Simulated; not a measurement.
# Na2C2O8, a composed functional: a self-consistent calculation at fixed positions

Program: an electronic-structure code (development build), plane waves with its own PAW datasets. The cell is a known structure type with other elements put in, then strained and with its atoms displaced. It was generated, and needn't be a real material.

## Input

Lengths are in Å, energies in eV and positions fractional. Keys for the starting density, mixing and convergence are left out.

```yaml
crystal:
  lattice:
    - [-2.916928, 0.004636, 3.197195]
    - [0.006828, -6.349948, -0.002996]
    - [2.922983, -0.001631, 3.202737]
  atoms:
    - { symbol: Na, position: [0.363964, 0.745892, 0.655756] }
    - { symbol: Na, position: [0.659921, 0.26248, 0.353898] }
    - { symbol: C, position: [0.851184, 0.742034, 0.146156] }
    - { symbol: C, position: [0.158133, 0.247337, 0.851504] }
    - { symbol: O, position: [0.68646, 0.920607, 0.308461] }
    - { symbol: O, position: [0.307158, 0.084039, 0.681212] }
    - { symbol: O, position: [0.688004, 0.577689, 0.30309] }
    - { symbol: O, position: [0.316325, 0.419885, 0.6889] }
    - { symbol: O, position: [0.174379, 0.749112, 0.1709] }
    - { symbol: O, position: [0.167044, 0.249959, 0.158991] }
    - { symbol: O, position: [0.820148, 0.751231, 0.820271] }
    - { symbol: O, position: [0.830753, 0.248361, 0.831094] }
kpoints:
  mp_grid: { grid: [4, 3, 4], shift: [0.5, 0.5, 0.0] }
magnetization:
  spin_polarized: false
scf:
  occupations: { method: gaussian, width: 0.0908 }
  lower_state_search: "off"
hamiltonian:
  pseudopotentials: { kind: paw }
  xc: { exchange: r2scan, correlation: pbesol }
basis:
  ecutwfc: 500
```

## Result

- Free energy: -8027.0606 eV per cell, -668.9217 eV per atom (its zero depends on the PAW datasets)
- Energy extrapolated to zero smearing: -8027.0195 eV per cell
- Valence electrons: 74
- k-points at the start of the run: 24
- Spin: not polarised

Electrons near each atom are the smooth valence density's integral over a sphere (radii in Å: Na 1.40, C 1.06, O 0.95). The spheres may overlap, only waves up to 11 Å⁻¹ are summed, and the values aren't ionic charges.

| Atom | Electrons |
|---|---|
| Na 1 | 8.83 |
| Na 2 | 8.84 |
| C 3 | 5.15 |
| C 4 | 5.50 |
| O 5 | 5.56 |
| O 6 | 5.67 |
| O 7 | 5.69 |
| O 8 | 5.63 |
| O 9 | 5.65 |
| O 10 | 5.75 |
| O 11 | 5.63 |
| O 12 | 5.63 |

Long-wave Fourier components of the smooth valence density, as its integral over the cell times exp(-iG·r), in electrons:

| h k l | d, Å | Re | Im |
|---|---|---|---|
| 0 1 0 | 6.350 | -0.99 | -0.17 |
| 0 0 1 | 4.318 | -3.25 | 0.36 |
| 1 0 0 | 4.310 | -4.19 | 0.66 |
| 0 1 1 | 3.572 | 0.91 | 0.55 |
| 1 -1 0 | 3.570 | 1.68 | 0.75 |
| 0 1 -1 | 3.569 | -0.61 | -0.39 |
| 1 1 0 | 3.562 | -0.41 | -1.66 |
| 1 0 1 | 3.200 | 25.9 | -1.39 |
| 0 2 0 | 3.175 | -26.1 | 0.28 |
| 1 0 -1 | 2.920 | -0.28 | 0.27 |
| 1 -1 1 | 2.859 | -0.94 | 1.53 |
| 1 1 1 | 2.857 | -0.81 | -0.65 |
| 1 -1 -1 | 2.655 | 10.3 | -0.55 |
| 1 1 -1 | 2.651 | -9.47 | 0.70 |

This state isn't known to be the ground state.
